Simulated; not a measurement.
# Rb2Al4F8, r2SCAN: a self-consistent calculation at fixed positions

Program: an electronic-structure code (development build), plane waves with its own PAW datasets. The cell is a known structure type with other elements put in, at an estimated volume. It was generated, and needn't be a real material.

## Input

Lengths are in Å, energies in eV and positions fractional. Keys for the starting density, mixing and convergence are left out.

```yaml
crystal:
  lattice:
    - [-9.068007, 0.0, 0.0]
    - [0.0, 0.0, 5.435658]
    - [0.0, 4.949987, 2.717829]
  atoms:
    - { symbol: Rb, position: [0.75, 0.9704, 0.0598] }
    - { symbol: Rb, position: [0.25, 0.0302, 0.9402] }
    - { symbol: Al, position: [0.9459, 0.361, 0.3434] }
    - { symbol: Al, position: [0.0541, 0.7044, 0.6566] }
    - { symbol: Al, position: [0.5541, 0.361, 0.3434] }
    - { symbol: Al, position: [0.4459, 0.7044, 0.6566] }
    - { symbol: F, position: [0.9436, 0.9969, 0.3816] }
    - { symbol: F, position: [0.0564, 0.3785, 0.6184] }
    - { symbol: F, position: [0.5564, 0.9969, 0.3816] }
    - { symbol: F, position: [0.4436, 0.3785, 0.6184] }
    - { symbol: F, position: [0.0, 0.6412, 0.0] }
    - { symbol: F, position: [0.5, 0.6412, 0.0] }
    - { symbol: F, position: [0.75, 0.4678, 0.3698] }
    - { symbol: F, position: [0.25, 0.8376, 0.6302] }
kpoints:
  mp_grid: { grid: [2, 4, 4], shift: [0.5, 0.0, 0.0] }
magnetization:
  spin_polarized: false
scf:
  occupations: { method: gaussian, width: 0.1982 }
  lower_state_search: "off"
hamiltonian:
  pseudopotentials: { kind: paw }
  xc: r2scan
basis:
  ecutwfc: 500
```

## Result

- Free energy: -15200.9461 eV per cell, -1085.7819 eV per atom (its zero depends on the PAW datasets)
- Energy extrapolated to zero smearing: -15200.9134 eV per cell
- Valence electrons: 86
- k-points at the start of the run: 7
- Spin: not polarised

Electrons near each atom are the smooth valence density's integral over a sphere (radii in Å: Rb 1.40, Al 1.40, F 0.96). The spheres may overlap, only waves up to 11 Å⁻¹ are summed, and the values aren't ionic charges.

| Atom | Electrons |
|---|---|
| Rb 1 | 7.55 |
| Rb 2 | 7.55 |
| Al 3 | 2.93 |
| Al 4 | 2.93 |
| Al 5 | 2.93 |
| Al 6 | 2.93 |
| F 7 | 6.79 |
| F 8 | 6.79 |
| F 9 | 6.79 |
| F 10 | 6.79 |
| F 11 | 6.79 |
| F 12 | 6.79 |
| F 13 | 6.80 |
| F 14 | 6.80 |

Long-wave Fourier components of the smooth valence density, as its integral over the cell times exp(-iG·r), in electrons:

| h k l | d, Å | Re | Im |
|---|---|---|---|
| 0 0 1 | 4.950 | -6.05 | 0.00 |
| 0 1 0 | 4.765 | 2.38 | 5.89 |
| 0 1 1 | 4.765 | 2.38 | 5.89 |
| 2 0 0 | 4.534 | 10.8 | 0.00 |
| 1 0 1 | 4.345 | 20.4 | 0.00 |
| 1 0 -1 | 4.345 | -20.4 | 0.00 |
| 1 1 0 | 4.218 | 2.42 | -2.15 |
| 1 1 1 | 4.218 | -2.42 | 2.15 |
| 1 -1 0 | 4.218 | -2.42 | -2.15 |
| 1 -1 -1 | 4.218 | 2.42 | 2.15 |
| 2 0 1 | 3.343 | -3.40 | 0.00 |
| 2 0 -1 | 3.343 | -3.40 | 0.00 |
| 2 1 0 | 3.285 | -12.1 | -0.54 |
| 2 1 1 | 3.285 | -12.1 | -0.54 |

This state isn't known to be the ground state.
